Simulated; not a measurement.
# Si4Ir4Ca3, r2SCAN with spin-orbit coupling: a self-consistent calculation at fixed positions

Program: an electronic-structure code (development build), plane waves with its own PAW datasets. The cell matches entry 1532208 of the Crystallography Open Database, at 1.010 times its volume per atom.

## Input

Lengths are in Å, energies in eV and positions fractional. Keys for the starting density, mixing and convergence are left out.

```yaml
crystal:
  lattice:
    - [-3.721518, 3.721518, 3.721518]
    - [3.721518, -3.721518, 3.721518]
    - [3.721518, 3.721518, -3.721518]
  atoms:
    - { symbol: Si, position: [0.6312, 0.6312, 0.6312] }
    - { symbol: Si, position: [0.3688, 0.0, 0.0] }
    - { symbol: Si, position: [0.0, 0.0, 0.3688] }
    - { symbol: Si, position: [0.0, 0.3688, 0.0] }
    - { symbol: Ir, position: [0.27562, 0.27562, 0.27562] }
    - { symbol: Ir, position: [0.72438, 0.0, 0.0] }
    - { symbol: Ir, position: [0.0, 0.0, 0.72438] }
    - { symbol: Ir, position: [0.0, 0.72438, 0.0] }
    - { symbol: Ca, position: [0.0, 0.5, 0.5] }
    - { symbol: Ca, position: [0.5, 0.0, 0.5] }
    - { symbol: Ca, position: [0.5, 0.5, 0.0] }
kpoints:
  mp_grid: { grid: [4, 4, 4], shift: [0.0, 0.0, 0.0] }
magnetization:
  noncollinear: true
  spin_orbit: true
scf:
  occupations: { method: gaussian, width: 0.061 }
hamiltonian:
  pseudopotentials: { kind: paw_fr }
  xc: r2scan
basis:
  ecutwfc: 500
```

## Result

- Free energy: -55724.9120 eV per cell, -5065.9011 eV per atom (its zero depends on the PAW datasets)
- Energy extrapolated to zero smearing: -55724.9060 eV per cell
- Valence electrons: 114
- k-points at the start of the run: 8
- Spin: spinor wavefunctions, with every site's spin moment under 0.01 μB

Electrons near each atom are the smooth valence density's integral over a sphere (radii in Å: Si 1.40, Ir 1.40, Ca 1.40). The spheres may overlap, only waves up to 11 Å⁻¹ are summed, and the values aren't ionic charges.

| Atom | Electrons |
|---|---|
| Si 1 | 3.86 |
| Si 2 | 3.86 |
| Si 3 | 3.86 |
| Si 4 | 3.86 |
| Ir 5 | 16.29 |
| Ir 6 | 16.29 |
| Ir 7 | 16.29 |
| Ir 8 | 16.29 |
| Ca 9 | 8.48 |
| Ca 10 | 8.48 |
| Ca 11 | 8.48 |

Long-wave Fourier components of the smooth valence density, as its integral over the cell times exp(-iG·r), in electrons:

| h k l | d, Å | Re | Im |
|---|---|---|---|
| 0 0 1 | 5.263 | 17.6 | 0.00 |
| 0 1 0 | 5.263 | 17.6 | 0.00 |
| 0 1 -1 | 5.263 | 17.6 | 0.00 |
| 1 0 0 | 5.263 | 17.6 | 0.00 |
| 1 0 -1 | 5.263 | 17.6 | 0.00 |
| 1 -1 0 | 5.263 | 17.6 | 0.00 |
| 1 1 -1 | 3.721 | 6.99 | 0.00 |
| 1 -1 1 | 3.721 | 6.99 | 0.00 |
| 1 -1 -1 | 3.721 | 6.99 | 0.00 |
| 0 1 1 | 3.039 | -9.03 | 20.5 |
| 0 1 -2 | 3.039 | -9.03 | 20.5 |
| 0 2 -1 | 3.039 | -9.03 | -20.5 |
| 1 0 1 | 3.039 | -9.03 | 20.5 |
| 1 0 -2 | 3.039 | -9.03 | 20.5 |

This state isn't known to be the ground state.
